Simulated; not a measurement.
# C3H6, HSE06: a self-consistent calculation at fixed positions

Program: an electronic-structure code (development build), plane waves with its own PAW datasets. The system is an isolated atom, molecule or cluster in a periodic box.

## Input

Lengths are in Å, energies in eV and positions fractional. Keys for the starting density, mixing and convergence are left out.

```yaml
crystal:
  lattice:
    - [9.245217, 0.0, 0.0]
    - [0.0, 10.813593, 0.0]
    - [0.0, 0.0, 11.258869]
  atoms:
    - { symbol: C, position: [0.462218451, 0.524781451, 0.458473957], spin: 0.3333 }
    - { symbol: C, position: [0.43540676, 0.399432815, 0.439652013], spin: 0.3333 }
    - { symbol: C, position: [0.510056527, 0.560948742, 0.589783542], spin: 0.3333 }
    - { symbol: H, position: [0.445913845, 0.596030036, 0.395670535] }
    - { symbol: H, position: [0.395386942, 0.381273921, 0.349391107] }
    - { symbol: H, position: [0.445122711, 0.344263608, 0.503362557] }
    - { symbol: H, position: [0.432000864, 0.543691991, 0.650608893] }
    - { symbol: H, position: [0.506298493, 0.655736392, 0.582755517] }
    - { symbol: H, position: [0.604613058, 0.522485603, 0.612822399] }
kpoints:
  mp_grid: { grid: [1, 1, 1], shift: [0, 0, 0] }
magnetization:
  spin_polarized: true
scf:
  occupations: { method: fermi_dirac }
hamiltonian:
  pseudopotentials: { kind: paw }
  xc: hse06
basis:
  ecutwfc: 420
total_charge: -1
```

## Result

- Free energy: -848.7971 eV per cell, -94.3108 eV per atom (its zero depends on the PAW datasets)
- Valence electrons: 19
- k-points at the start of the run: 1
- Spin: collinear, with every site's spin moment under 0.01 μB

Electrons near each atom are the smooth valence density's integral over a sphere (radii in Å: C 1.06, H 0.66). The spheres may overlap, only waves up to 11 Å⁻¹ are summed, and the values aren't ionic charges.

| Atom | Electrons |
|---|---|
| C 1 | 4.43 |
| C 2 | 4.63 |
| C 3 | 4.82 |
| H 4 | 0.92 |
| H 5 | 0.86 |
| H 6 | 1.09 |
| H 7 | 0.98 |
| H 8 | 0.97 |
| H 9 | 0.99 |

Long-wave Fourier components of the smooth valence density, as its integral over the cell times exp(-iG·r), in electrons:

| h k l | d, Å | Re | Im |
|---|---|---|---|
| 0 0 1 | 11.259 | -14.9 | 0.18 |
| 0 1 0 | 10.814 | -14.9 | 0.04 |
| 1 0 0 | 9.245 | -16.0 | -3.11 |
| 0 1 1 | 7.799 | 10.2 | -0.21 |
| 0 1 -1 | 7.799 | 14.7 | 0.47 |
| 1 0 1 | 7.145 | 11.8 | 2.31 |
| 1 0 -1 | 7.145 | 14.9 | 2.92 |
| 1 1 0 | 7.027 | 12.0 | 2.12 |
| 1 -1 0 | 7.027 | 14.6 | 2.69 |
| 1 1 1 | 5.961 | -6.82 | -1.13 |
| 1 1 -1 | 5.961 | -13.3 | -2.79 |
| 1 -1 1 | 5.961 | -13.0 | -2.12 |
| 1 -1 -1 | 5.961 | -11.4 | -2.12 |
| 0 0 2 | 5.629 | 8.13 | 0.20 |

This state isn't known to be the ground state.
